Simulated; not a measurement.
# K2H2F4, a composed functional: a self-consistent calculation at fixed positions

Program: an electronic-structure code (development build), plane waves with its own PAW datasets. The cell is strained, with displaced atoms. It was generated, and needn't be a real material.

## Input

Lengths are in Å, energies in eV and positions fractional. Keys for the starting density, mixing and convergence are left out.

```yaml
crystal:
  lattice:
    - [-2.850399, 2.921428, 3.472985]
    - [2.829103, -2.835981, 3.384112]
    - [2.810187, 2.795769, -3.401843]
  atoms:
    - { symbol: K, position: [0.014162, 0.024683, 0.013884] }
    - { symbol: K, position: [0.502493, 0.513477, 0.013249] }
    - { symbol: H, position: [0.502096, 0.002693, 0.514535] }
    - { symbol: H, position: [0.002561, 0.485082, 0.508541] }
    - { symbol: F, position: [0.657297, 0.146197, 0.793291] }
    - { symbol: F, position: [0.149553, 0.375243, 0.516263] }
    - { symbol: F, position: [0.37219, 0.85184, 0.236679] }
    - { symbol: F, position: [0.869621, 0.659626, 0.502747] }
kpoints:
  mp_grid: { grid: [2, 3, 3], shift: [0, 0, 0] }
magnetization:
  spin_polarized: false
scf:
  occupations: { method: fermi_dirac, width: 0.0103 }
hamiltonian:
  pseudopotentials: { kind: paw }
  xc:
    exchange: pbe
    correlation: pbe
    exx: { coeff: 0.338, omega: 0.172 }
basis:
  ecutwfc: 420
```

## Result

The hybrid ran on the mesh above. Its free energy and density were then corrected to a 4×4×5 mesh, by adding the change that a PBE run showed between the two meshes.

- Free energy: -6346.0415 eV per cell, -793.2552 eV per atom (its zero depends on the PAW datasets)
- Valence electrons: 48
- k-points at the start of the run: 10
- Spin: not polarised

Electrons near each atom are the smooth valence density's integral over a sphere (radii in Å: K 1.40, H 0.66, F 0.96). The spheres may overlap, only waves up to 11 Å⁻¹ are summed, and the values aren't ionic charges.

| Atom | Electrons |
|---|---|
| K 1 | 8.17 |
| K 2 | 8.25 |
| H 3 | 0.99 |
| H 4 | 0.95 |
| F 5 | 6.88 |
| F 6 | 6.91 |
| F 7 | 6.89 |
| F 8 | 6.84 |

Long-wave Fourier components of the smooth valence density, as its integral over the cell times exp(-iG·r), in electrons:

| h k l | d, Å | Re | Im |
|---|---|---|---|
| 1 0 0 | 4.444 | 0.16 | -0.21 |
| 1 0 -1 | 4.368 | -0.14 | -0.45 |
| 0 1 0 | 4.342 | -0.32 | 0.45 |
| 0 1 -1 | 4.337 | -1.11 | -1.70 |
| 1 -1 0 | 4.043 | 1.46 | 2.20 |
| 0 0 1 | 3.986 | 1.07 | -0.44 |
| 1 1 -1 | 3.428 | 36.1 | -2.11 |
| 1 -1 1 | 2.858 | 6.38 | 0.06 |
| 1 -1 -1 | 2.819 | 6.44 | 1.30 |
| 2 0 -1 | 2.643 | -0.53 | 0.63 |
| 1 1 0 | 2.616 | 0.45 | -0.03 |
| 0 2 -1 | 2.587 | 0.47 | -2.90 |
| 1 1 -2 | 2.582 | -0.98 | 0.47 |
| 2 -1 0 | 2.421 | 14.8 | -1.56 |

This state isn't known to be the ground state.
